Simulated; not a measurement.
# Se2Bi4O4, PBEsol with spin-orbit coupling: a self-consistent calculation at fixed positions

Program: an electronic-structure code (development build), plane waves with its own PAW datasets. The cell is strained, with displaced atoms. It was generated, and needn't be a real material.

## Input

Lengths are in Å, energies in eV and positions fractional. Keys for the starting density, mixing and convergence are left out.

```yaml
crystal:
  lattice:
    - [-1.863788, 2.049125, 5.858025]
    - [3.85502, 0.071293, 0.017889]
    - [0.142586, 8.238941, 0.031906]
  atoms:
    - { symbol: Se, position: [0.993739, 0.004421, 0.009342] }
    - { symbol: Se, position: [0.028607, 0.001855, 0.485584] }
    - { symbol: Bi, position: [0.709516, 0.341716, 0.316706] }
    - { symbol: Bi, position: [0.678179, 0.350086, 0.840736] }
    - { symbol: Bi, position: [0.304308, 0.638157, 0.162613] }
    - { symbol: Bi, position: [0.282413, 0.6759, 0.675706] }
    - { symbol: O, position: [0.014625, 0.999261, 0.248934] }
    - { symbol: O, position: [0.994515, 0.009749, 0.741158] }
    - { symbol: O, position: [0.994716, 0.516715, 0.019521] }
    - { symbol: O, position: [0.983169, 0.491369, 0.493328] }
kpoints:
  mp_grid: { grid: [3, 5, 3], shift: [0.0, 0.0, 0.5] }
magnetization:
  noncollinear: true
  spin_orbit: true
scf:
  occupations: { method: fermi_dirac }
hamiltonian:
  pseudopotentials: { kind: paw_fr }
  xc: pbesol
basis:
  ecutwfc: 420
```

## Result

- Free energy: -62213.9766 eV per cell, -6221.3977 eV per atom (its zero depends on the PAW datasets)
- Energy extrapolated to zero smearing: -62213.9051 eV per cell
- Valence electrons: 116
- k-points at the start of the run: 23
- Spin: spinor wavefunctions, with every site's spin moment under 0.01 μB

Electrons near each atom are the smooth valence density's integral over a sphere (radii in Å: Se 1.40, Bi 1.40, O 0.95). The spheres may overlap, only waves up to 11 Å⁻¹ are summed, and the values aren't ionic charges.

| Atom | Electrons |
|---|---|
| Se 1 | 15.44 |
| Se 2 | 15.50 |
| Bi 3 | 12.71 |
| Bi 4 | 12.71 |
| Bi 5 | 12.75 |
| Bi 6 | 12.72 |
| O 7 | 5.65 |
| O 8 | 5.56 |
| O 9 | 5.70 |
| O 10 | 5.66 |

Long-wave Fourier components of the smooth valence density, as the integral over the cell of the density times exp(-iG·r), in electrons:

| h k l | d, Å | Re | Im |
|---|---|---|---|
| 0 0 1 | 7.750 | 2.45 | -3.56 |
| 1 0 0 | 5.859 | 34.9 | -2.17 |
| 1 0 1 | 5.690 | -1.15 | -0.21 |
| 1 0 -1 | 4.060 | -3.52 | 5.72 |
| 1 0 2 | 3.894 | -0.54 | -2.71 |
| 0 0 2 | 3.875 | 3.24 | -1.01 |
| 0 1 0 | 3.670 | 3.02 | -0.44 |
| 1 -1 0 | 3.650 | 0.90 | -3.37 |
| 0 1 1 | 3.505 | -3.99 | 0.08 |
| 1 -1 1 | 3.404 | 2.15 | 0.84 |
| 1 -1 -1 | 3.209 | -0.05 | 3.53 |
| 0 1 -1 | 3.156 | -0.48 | -0.62 |
| 2 0 1 | 3.110 | 2.68 | 2.11 |
| 2 0 0 | 2.929 | 12.7 | -4.00 |

This state isn't known to be the ground state.
